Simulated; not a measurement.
# LaO4, r2SCAN: a self-consistent calculation at fixed positions

Program: an electronic-structure code (development build), plane waves with its own PAW datasets. The system is an isolated atom, molecule or cluster in a periodic box.

## Input

Lengths are in Å, energies in eV and positions fractional. Keys for the starting density, mixing and convergence are left out.

```yaml
crystal:
  lattice:
    - [14.621558, 0.0, 0.0]
    - [0.0, 13.673201, 0.0]
    - [0.0, 0.0, 14.333571]
  atoms:
    - { symbol: La, position: [0.507728596, 0.488005165, 0.530718813] }
    - { symbol: O, position: [0.469943206, 0.615870021, 0.63356751] }
    - { symbol: O, position: [0.528910326, 0.538319776, 0.36643249] }
    - { symbol: O, position: [0.359215216, 0.384129979, 0.522234649] }
    - { symbol: O, position: [0.640784784, 0.386380686, 0.589204197] }
kpoints:
  mp_grid: { grid: [1, 1, 1], shift: [0.0, 0.0, 0.0] }
magnetization:
  spin_polarized: false
scf:
  occupations: { method: fermi_dirac }
  lower_state_search: "off"
hamiltonian:
  pseudopotentials: { kind: paw }
  xc: r2scan
total_charge: 1
basis:
  ecutwfc: 500
```

## Result

- Free energy: -8514.0773 eV per cell, -1702.8155 eV per atom (its zero depends on the PAW datasets)
- Energy extrapolated to zero smearing: -8513.6146 eV per cell
- Valence electrons: 34
- k-points at the start of the run: 1
- Spin: not polarised

Electrons near each atom are the smooth valence density's integral over a sphere (radii in Å: La 1.40, O 0.95). The spheres may overlap, only waves up to 11 Å⁻¹ are summed, and the values aren't ionic charges.

| Atom | Electrons |
|---|---|
| La 1 | 8.03 |
| O 2 | 5.21 |
| O 3 | 5.17 |
| O 4 | 5.14 |
| O 5 | 5.16 |

Long-wave Fourier components of the smooth valence density, as its integral over the cell times exp(-iG·r), in electrons:

| h k l | d, Å | Re | Im |
|---|---|---|---|
| 1 0 0 | 14.622 | -28.6 | 0.40 |
| 0 0 1 | 14.334 | -28.1 | 5.81 |
| 0 1 0 | 13.673 | -28.5 | -3.15 |
| 1 0 1 | 10.236 | 23.1 | -3.95 |
| 1 0 -1 | 10.236 | 23.6 | 4.48 |
| 1 1 0 | 9.987 | 24.9 | -0.35 |
| 1 -1 0 | 9.987 | 23.9 | -0.99 |
| 0 1 1 | 9.894 | 24.4 | 0.54 |
| 0 1 -1 | 9.894 | 22.7 | 7.91 |
| 1 1 1 | 8.194 | -19.7 | 2.89 |
| 1 1 -1 | 8.194 | -20.0 | -5.95 |
| 1 -1 1 | 8.194 | -20.1 | 2.35 |
| 1 -1 -1 | 8.194 | -20.0 | 1.07 |
| 2 0 0 | 7.311 | 16.7 | -0.71 |

This state isn't known to be the ground state.
